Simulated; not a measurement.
# KAuF6, LDA with spin-orbit coupling: a self-consistent calculation at fixed positions

Program: an electronic-structure code (development build), plane waves with its own PAW datasets. The cell is strained, with displaced atoms. It was generated, and needn't be a real material.

## Input

Lengths are in Å, energies in eV and positions fractional. Keys for the starting density, mixing and convergence are left out.

```yaml
crystal:
  lattice:
    - [3.766344, 2.241787, 2.505468]
    - [-3.648871, 2.175977, 2.383303]
    - [0.001743, -4.33499, 2.370928]
  atoms:
    - { symbol: K, position: [0.493151, 0.479629, 0.481823] }
    - { symbol: Au, position: [0.982865, 0.980915, 0.986716] }
    - { symbol: F, position: [0.286177, 0.269409, 0.926046] }
    - { symbol: F, position: [0.950057, 0.27719, 0.301675] }
    - { symbol: F, position: [0.258203, 0.9658, 0.278294] }
    - { symbol: F, position: [0.066842, 0.701273, 0.716959] }
    - { symbol: F, position: [0.707132, 0.690086, 0.036062] }
    - { symbol: F, position: [0.713771, 0.059735, 0.730252] }
kpoints:
  mp_grid: { grid: [4, 4, 4], shift: [0.5, 0.0, 0.5] }
magnetization:
  noncollinear: true
  spin_orbit: true
scf:
  occupations: { method: fermi_dirac, width: 0.0635 }
hamiltonian:
  pseudopotentials: { kind: paw_fr }
  xc: lda
basis:
  ecutwfc: 420
```

## Result

- Free energy: -19154.6507 eV per cell, -2394.3313 eV per atom (its zero depends on the PAW datasets)
- Energy extrapolated to zero smearing: -19154.6507 eV per cell
- Valence electrons: 70
- k-points at the start of the run: 32
- Spin: spinor wavefunctions, with every site's spin moment under 0.01 μB

Electrons near each atom are the smooth valence density's integral over a sphere (radii in Å: K 1.40, Au 1.40, F 0.96). The spheres may overlap, only waves up to 11 Å⁻¹ are summed, and the values aren't ionic charges.

| Atom | Electrons |
|---|---|
| K 1 | 7.82 |
| Au 2 | 18.72 |
| F 3 | 6.58 |
| F 4 | 6.61 |
| F 5 | 6.70 |
| F 6 | 6.66 |
| F 7 | 6.62 |
| F 8 | 6.72 |

Long-wave Fourier components of the smooth valence density, as the integral over the cell of the density times exp(-iG·r), in electrons:

| h k l | d, Å | Re | Im |
|---|---|---|---|
| 1 0 0 | 4.938 | 15.2 | 0.44 |
| 0 0 1 | 4.806 | 14.8 | 2.12 |
| 0 1 0 | 4.760 | 14.1 | -0.70 |
| 1 0 -1 | 3.787 | 17.4 | 1.88 |
| 0 1 -1 | 3.731 | 19.1 | 2.27 |
| 1 -1 0 | 3.706 | 19.2 | -1.94 |
| 1 1 0 | 3.203 | 10.3 | 2.13 |
| 1 0 1 | 3.180 | 8.36 | 2.43 |
| 0 1 1 | 3.115 | 9.39 | 3.61 |
| 1 1 -1 | 3.007 | 19.1 | 2.24 |
| 1 -1 1 | 2.948 | 17.2 | -2.28 |
| 1 -1 -1 | 2.922 | 19.0 | 0.09 |
| 2 0 0 | 2.469 | 2.73 | -0.35 |
| 1 1 1 | 2.418 | -22.8 | -0.16 |

This state isn't known to be the ground state.
